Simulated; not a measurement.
# K4Se4Mg2, a composed functional: a self-consistent calculation at fixed positions

Program: an electronic-structure code (development build), plane waves with its own PAW datasets. The cell is a known structure type with other elements put in, then strained and with its atoms displaced. It was generated, and needn't be a real material.

## Input

Lengths are in Å, energies in eV and positions fractional. Keys for the starting density, mixing and convergence are left out.

```yaml
crystal:
  lattice:
    - [0.06018, 0.085536, 6.350191]
    - [7.164709, 0.157413, 0.066964]
    - [3.697167, 6.77589, -3.053998]
  atoms:
    - { symbol: K, position: [0.157625, 0.193735, 0.296755] }
    - { symbol: K, position: [0.855537, 0.8105, 0.703663] }
    - { symbol: K, position: [0.369281, 0.470055, 0.731466] }
    - { symbol: K, position: [0.655637, 0.502846, 0.305685] }
    - { symbol: Se, position: [0.910278, 0.306462, 0.793254] }
    - { symbol: Se, position: [0.090416, 0.714856, 0.193017] }
    - { symbol: Se, position: [0.614129, 0.088061, 0.226731] }
    - { symbol: Se, position: [0.385874, 0.914923, 0.781345] }
    - { symbol: Mg, position: [0.25219, 0.99785, 0.001673] }
    - { symbol: Mg, position: [0.754305, 0.003765, 0.996983] }
kpoints:
  mp_grid: { grid: [2, 2, 2], shift: [0, 0, 0] }
magnetization:
  spin_polarized: false
scf:
  occupations: { method: fermi_dirac }
hamiltonian:
  pseudopotentials: { kind: paw }
  xc:
    exchange: pbe
    correlation: pbe
    exx: { coeff: 0.142, omega: 0.141 }
basis:
  ecutwfc: 420
```

## Result

The hybrid ran on the mesh above. Its free energy and density were then corrected to a 3×3×3 mesh, by adding the change that a PBE run showed between the two meshes.

- Free energy: -31893.4739 eV per cell, -3189.3474 eV per atom (its zero depends on the PAW datasets)
- Valence electrons: 120
- k-points at the start of the run: 8
- Spin: not polarised

Electrons near each atom are the smooth valence density's integral over a sphere (radii in Å: K 1.40, Se 1.40, Mg 1.40). The spheres may overlap, only waves up to 11 Å⁻¹ are summed, and the values aren't ionic charges.

| Atom | Electrons |
|---|---|
| K 1 | 7.83 |
| K 2 | 7.83 |
| K 3 | 7.83 |
| K 4 | 7.81 |
| Se 5 | 15.15 |
| Se 6 | 15.18 |
| Se 7 | 15.09 |
| Se 8 | 15.09 |
| Mg 9 | 9.17 |
| Mg 10 | 9.14 |

Long-wave Fourier components of the smooth valence density, as its integral over the cell times exp(-iG·r), in electrons:

| h k l | d, Å | Re | Im |
|---|---|---|---|
| 0 0 1 | 6.733 | 24.4 | 0.77 |
| 0 1 1 | 6.437 | 21.3 | -0.17 |
| 0 1 0 | 6.211 | 25.1 | -1.11 |
| 1 0 0 | 5.800 | 2.21 | 0.31 |
| 1 0 -1 | 5.685 | 0.11 | -2.30 |
| 1 1 0 | 4.793 | -0.60 | 0.01 |
| 1 -1 -1 | 4.708 | 1.70 | -0.25 |
| 1 1 1 | 3.997 | 29.1 | 0.26 |
| 0 1 2 | 3.879 | 23.6 | 0.40 |
| 1 -1 -2 | 3.875 | 27.9 | 0.18 |
| 1 -1 0 | 3.842 | -23.9 | -3.21 |
| 1 1 -1 | 3.818 | -25.1 | 2.36 |
| 0 1 -1 | 3.731 | 17.8 | 3.06 |
| 1 0 1 | 3.711 | 5.90 | -2.19 |

This state isn't known to be the ground state.
